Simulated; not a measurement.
# Tl3Y3Pb3, HSE06: a self-consistent calculation at fixed positions

Program: an electronic-structure code (development build), plane waves with its own PAW datasets. The cell is a known structure type with other elements put in, at an estimated volume. It was generated, and needn't be a real material.

## Input

Lengths are in Å, energies in eV and positions fractional. Keys for the starting density, mixing and convergence are left out.

```yaml
crystal:
  lattice:
    - [4.057755, 7.028237, 0.0]
    - [-4.057755, 7.028237, 0.0]
    - [0.0, 0.0, 4.972575]
  atoms:
    - { symbol: Tl, position: [0.3333, 0.3334, 0.5] }
    - { symbol: Tl, position: [0.6667, 0.6666, 0.5] }
    - { symbol: "Y", position: [0.5712, 0.4288, 0.0] }
    - { symbol: "Y", position: [0.4288, 0.0, 0.0] }
    - { symbol: "Y", position: [0.0, 0.5712, 0.0] }
    - { symbol: Tl, position: [0.0, 0.0, 0.0] }
    - { symbol: Pb, position: [0.2442, 0.7558, 0.5] }
    - { symbol: Pb, position: [0.7558, 0.0, 0.5] }
    - { symbol: Pb, position: [0.0, 0.2442, 0.5] }
kpoints:
  mp_grid: { grid: [2, 2, 2], shift: [0, 0, 0] }
magnetization:
  spin_polarized: false
scf:
  occupations: { method: fermi_dirac }
hamiltonian:
  pseudopotentials: { kind: paw }
  xc: hse06
basis:
  ecutwfc: 420
```

## Result

The hybrid ran on the mesh above. Its free energy and density were then corrected to a 3×3×4 mesh, by adding the change that a PBE run showed between the two meshes.

- Free energy: -81627.9779 eV per cell, -9069.7753 eV per atom (its zero depends on the PAW datasets)
- Valence electrons: 114
- k-points at the start of the run: 6
- Spin: not polarised

Electrons near each atom are the smooth valence density's integral over a sphere (radii in Å: Tl 1.40, Y 1.40, Pb 1.40). The spheres may overlap, only waves up to 11 Å⁻¹ are summed, and the values aren't ionic charges.

| Atom | Electrons |
|---|---|
| Tl 1 | 11.37 |
| Tl 2 | 11.37 |
| Y 3 | 8.61 |
| Y 4 | 8.61 |
| Y 5 | 8.61 |
| Tl 6 | 11.35 |
| Pb 7 | 12.03 |
| Pb 8 | 12.03 |
| Pb 9 | 12.03 |

Long-wave Fourier components of the smooth valence density, as its integral over the cell times exp(-iG·r), in electrons:

| h k l | d, Å | Re | Im |
|---|---|---|---|
| 0 1 0 | 7.028 | 5.71 | 0.00 |
| 1 0 0 | 7.028 | 5.72 | 0.00 |
| 1 1 0 | 7.028 | 5.72 | 0.00 |
| 0 0 1 | 4.973 | -19.2 | 0.00 |
| 0 1 1 | 4.059 | 2.14 | 0.00 |
| 0 1 -1 | 4.059 | 2.14 | 0.00 |
| 1 0 1 | 4.059 | 2.13 | 0.00 |
| 1 0 -1 | 4.059 | 2.13 | 0.00 |
| 1 1 1 | 4.059 | 2.13 | 0.00 |
| 1 1 -1 | 4.059 | 2.13 | 0.00 |
| 1 2 0 | 4.058 | 10.2 | 7.46 |
| 1 -1 0 | 4.058 | 10.2 | 7.46 |
| 2 1 0 | 4.058 | 10.2 | -7.46 |
| 0 2 0 | 3.514 | 4.83 | 0.00 |

This state isn't known to be the ground state.
